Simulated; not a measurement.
# Ge6Rh3, a composed functional: a self-consistent calculation at fixed positions

Program: an electronic-structure code (development build), plane waves with its own PAW datasets. The cell is disordered. It was generated, and needn't be a real material.

## Input

Lengths are in Å, energies in eV and positions fractional. Keys for the starting density, mixing and convergence are left out.

```yaml
crystal:
  lattice:
    - [5.840207, -0.470486, -0.070798]
    - [-0.100795, 5.267976, 0.10262]
    - [0.317082, -0.530192, 5.128135]
  atoms:
    - { symbol: Ge, position: [0.326676, 0.331497, 0.196759] }
    - { symbol: Ge, position: [0.211437, 0.064502, 0.573487] }
    - { symbol: Ge, position: [0.727919, 0.746303, 0.833025] }
    - { symbol: Rh, position: [0.336146, 0.608461, 0.631718] }
    - { symbol: Rh, position: [0.975167, 0.363222, 0.912956] }
    - { symbol: Rh, position: [0.115386, 0.881329, 0.04615] }
    - { symbol: Ge, position: [0.561378, 0.168638, 0.819139] }
    - { symbol: Ge, position: [0.518722, 0.913569, 0.244538] }
    - { symbol: Ge, position: [0.84497, 0.188846, 0.4355] }
kpoints:
  mp_grid: { grid: [3, 4, 4], shift: [0.0, 0.0, 0.0] }
magnetization:
  spin_polarized: false
scf:
  occupations: { method: fermi_dirac }
  lower_state_search: "off"
hamiltonian:
  pseudopotentials: { kind: paw }
  xc: { exchange: { rpbe: 0.28, b88: 0.72 }, correlation: pbe }
basis:
  ecutwfc: 420
```

## Result

- Free energy: -45073.0161 eV per cell, -5008.1129 eV per atom (its zero depends on the PAW datasets)
- Energy extrapolated to zero smearing: -45072.9268 eV per cell
- Valence electrons: 135
- k-points at the start of the run: 26
- Spin: not polarised

Electrons near each atom are the smooth valence density's integral over a sphere (radii in Å: Ge 1.40, Rh 1.40). The spheres may overlap, only waves up to 11 Å⁻¹ are summed, and the values aren't ionic charges.

| Atom | Electrons |
|---|---|
| Ge 1 | 13.15 |
| Ge 2 | 13.24 |
| Ge 3 | 12.98 |
| Rh 4 | 16.21 |
| Rh 5 | 16.27 |
| Rh 6 | 16.24 |
| Ge 7 | 13.23 |
| Ge 8 | 13.16 |
| Ge 9 | 12.98 |

Long-wave Fourier components of the smooth valence density, as its integral over the cell times exp(-iG·r), in electrons:

| h k l | d, Å | Re | Im |
|---|---|---|---|
| 1 0 0 | 5.823 | -3.11 | -14.7 |
| 0 1 0 | 5.227 | 15.6 | -10.7 |
| 0 0 1 | 5.141 | 9.95 | 12.5 |
| 1 -1 0 | 4.088 | -5.28 | 10.3 |
| 1 0 1 | 3.952 | 1.39 | 9.08 |
| 0 1 -1 | 3.820 | 1.21 | 17.2 |
| 1 0 -1 | 3.763 | 17.1 | 3.25 |
| 1 1 0 | 3.718 | -1.22 | -5.47 |
| 0 1 1 | 3.528 | -7.90 | -4.40 |
| 1 -1 1 | 3.362 | 1.65 | -16.0 |
| 1 -1 -1 | 3.059 | -3.46 | -12.8 |
| 1 1 -1 | 3.049 | -18.0 | 4.67 |
| 1 1 1 | 2.978 | -13.9 | 7.53 |
| 2 0 0 | 2.912 | -4.05 | 2.82 |

This state isn't known to be the ground state.
